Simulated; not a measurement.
# PbMg2, a composed functional: a self-consistent calculation at fixed positions

Program: an electronic-structure code (development build), plane waves with its own PAW datasets. The cell is strained, with displaced atoms. It was generated, and needn't be a real material.

## Input

Lengths are in Å, energies in eV and positions fractional. Keys for the starting density, mixing and convergence are left out.

```yaml
crystal:
  lattice:
    - [-0.03201, 3.389817, 3.360437]
    - [3.38029, -0.025774, 3.3542]
    - [3.379253, 3.382543, -0.024737]
  atoms:
    - { symbol: Pb, position: [0.979996, 0.992353, 0.015991] }
    - { symbol: Mg, position: [0.222354, 0.244274, 0.27767] }
    - { symbol: Mg, position: [0.748334, 0.764409, 0.73581] }
kpoints:
  mp_grid: { grid: [3, 3, 3], shift: [0, 0, 0] }
magnetization:
  spin_polarized: false
scf:
  occupations: { method: fermi_dirac }
hamiltonian:
  pseudopotentials: { kind: paw }
  xc:
    exchange: pbe
    correlation: pbe
    exx: [{ coeff: 0.259, omega: 0.858 }, { coeff: 0.131 }]
basis:
  ecutwfc: 420
```

## Result

The hybrid ran on the mesh above. Its free energy and density were then corrected to a 5×5×5 mesh, by adding the change that a PBE run showed between the two meshes.

- Free energy: -15756.8390 eV per cell, -5252.2797 eV per atom (its zero depends on the PAW datasets)
- Valence electrons: 34
- k-points at the start of the run: 14
- Spin: not polarised

Electrons near each atom are the smooth valence density's integral over a sphere (radii in Å: Pb 1.40, Mg 1.40). The spheres may overlap, only waves up to 11 Å⁻¹ are summed, and the values aren't ionic charges.

| Atom | Electrons |
|---|---|
| Pb 1 | 12.31 |
| Mg 2 | 8.86 |
| Mg 3 | 8.86 |

Long-wave Fourier components of the smooth valence density, as the integral over the cell of the density times exp(-iG·r), in electrons:

| h k l | d, Å | Re | Im |
|---|---|---|---|
| 1 0 0 | 3.930 | 10.8 | 1.32 |
| 0 1 0 | 3.920 | 10.5 | 0.43 |
| 0 0 1 | 3.919 | 7.47 | -0.88 |
| 1 1 1 | 3.881 | 9.24 | 0.69 |
| 1 0 1 | 3.399 | -6.28 | -0.52 |
| 0 1 1 | 3.396 | -6.26 | 0.59 |
| 1 1 0 | 3.369 | -6.29 | 0.52 |
| 1 -1 0 | 2.414 | 18.3 | 1.96 |
| 1 0 -1 | 2.403 | 17.8 | 2.92 |
| 0 1 -1 | 2.400 | 18.0 | 1.01 |
| 1 1 2 | 2.391 | 18.2 | -0.40 |
| 2 1 1 | 2.386 | 18.0 | 2.54 |
| 1 2 1 | 2.381 | 18.1 | 0.61 |
| 1 -1 -1 | 2.056 | 2.53 | 0.48 |

This state isn't known to be the ground state.
